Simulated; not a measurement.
# Cr4V2C4, PBE: a self-consistent calculation at fixed positions

Program: an electronic-structure code (development build), plane waves with its own PAW datasets. The cell is disordered. It was generated, and needn't be a real material.

## Input

Lengths are in Å, energies in eV and positions fractional. Keys for the starting density, mixing and convergence are left out.

```yaml
crystal:
  lattice:
    - [5.381356, 0.179189, -0.538648]
    - [0.326578, 4.810302, -0.227697]
    - [0.417966, 0.518388, 3.790343]
  atoms:
    - { symbol: Cr, position: [0.877107, 0.420213, 0.065809] }
    - { symbol: Cr, position: [0.655638, 0.804947, 0.316936] }
    - { symbol: Cr, position: [0.176751, 0.237765, 0.607851] }
    - { symbol: Cr, position: [0.031441, 0.923885, 0.049444] }
    - { symbol: V, position: [0.613116, 0.124389, 0.780801] }
    - { symbol: V, position: [0.440526, 0.627311, 0.840095] }
    - { symbol: C, position: [0.06892, 0.636742, 0.694927] }
    - { symbol: C, position: [0.188856, 0.551052, 0.239719] }
    - { symbol: C, position: [0.278517, 0.198057, 0.110588] }
    - { symbol: C, position: [0.936828, 0.956325, 0.546727] }
kpoints:
  mp_grid: { grid: [4, 4, 5], shift: [0.0, 0.0, 0.5] }
magnetization:
  spin_polarized: false
scf:
  occupations: { method: fermi_dirac }
  lower_state_search: "off"
hamiltonian:
  pseudopotentials: { kind: paw }
  xc: pbe
basis:
  ecutwfc: 420
```

## Result

- Free energy: -20331.5148 eV per cell, -2033.1515 eV per atom (its zero depends on the PAW datasets)
- Energy extrapolated to zero smearing: -20331.3645 eV per cell
- Valence electrons: 98
- k-points at the start of the run: 42
- Spin: not polarised

Electrons near each atom are the smooth valence density's integral over a sphere (radii in Å: Cr 1.40, V 1.40, C 1.06). The spheres may overlap, only waves up to 11 Å⁻¹ are summed, and the values aren't ionic charges.

| Atom | Electrons |
|---|---|
| Cr 1 | 14.13 |
| Cr 2 | 13.99 |
| Cr 3 | 14.74 |
| Cr 4 | 14.88 |
| V 5 | 12.77 |
| V 6 | 12.76 |
| C 7 | 4.02 |
| C 8 | 3.97 |
| C 9 | 3.91 |
| C 10 | 4.17 |

Long-wave Fourier components of the smooth valence density, as its integral over the cell times exp(-iG·r), in electrons:

| h k l | d, Å | Re | Im |
|---|---|---|---|
| 1 0 0 | 5.381 | 7.27 | 2.04 |
| 0 1 0 | 4.779 | 4.19 | 0.50 |
| 0 0 1 | 3.831 | 13.3 | 5.95 |
| 1 1 0 | 3.773 | -5.98 | -2.90 |
| 1 -1 0 | 3.402 | 8.97 | 10.7 |
| 0 1 1 | 3.137 | 7.22 | 3.24 |
| 1 0 1 | 3.127 | 14.5 | -4.38 |
| 1 0 -1 | 3.114 | -3.41 | 13.9 |
| 0 1 -1 | 2.861 | -15.9 | 2.87 |
| 1 1 1 | 2.799 | 8.93 | 5.08 |
| 2 0 0 | 2.691 | 5.87 | -12.8 |
| 1 -1 -1 | 2.629 | -7.27 | -5.23 |
| 1 1 -1 | 2.590 | 21.9 | -10.9 |
| 1 -1 1 | 2.466 | -11.0 | -13.0 |

This state isn't known to be the ground state.
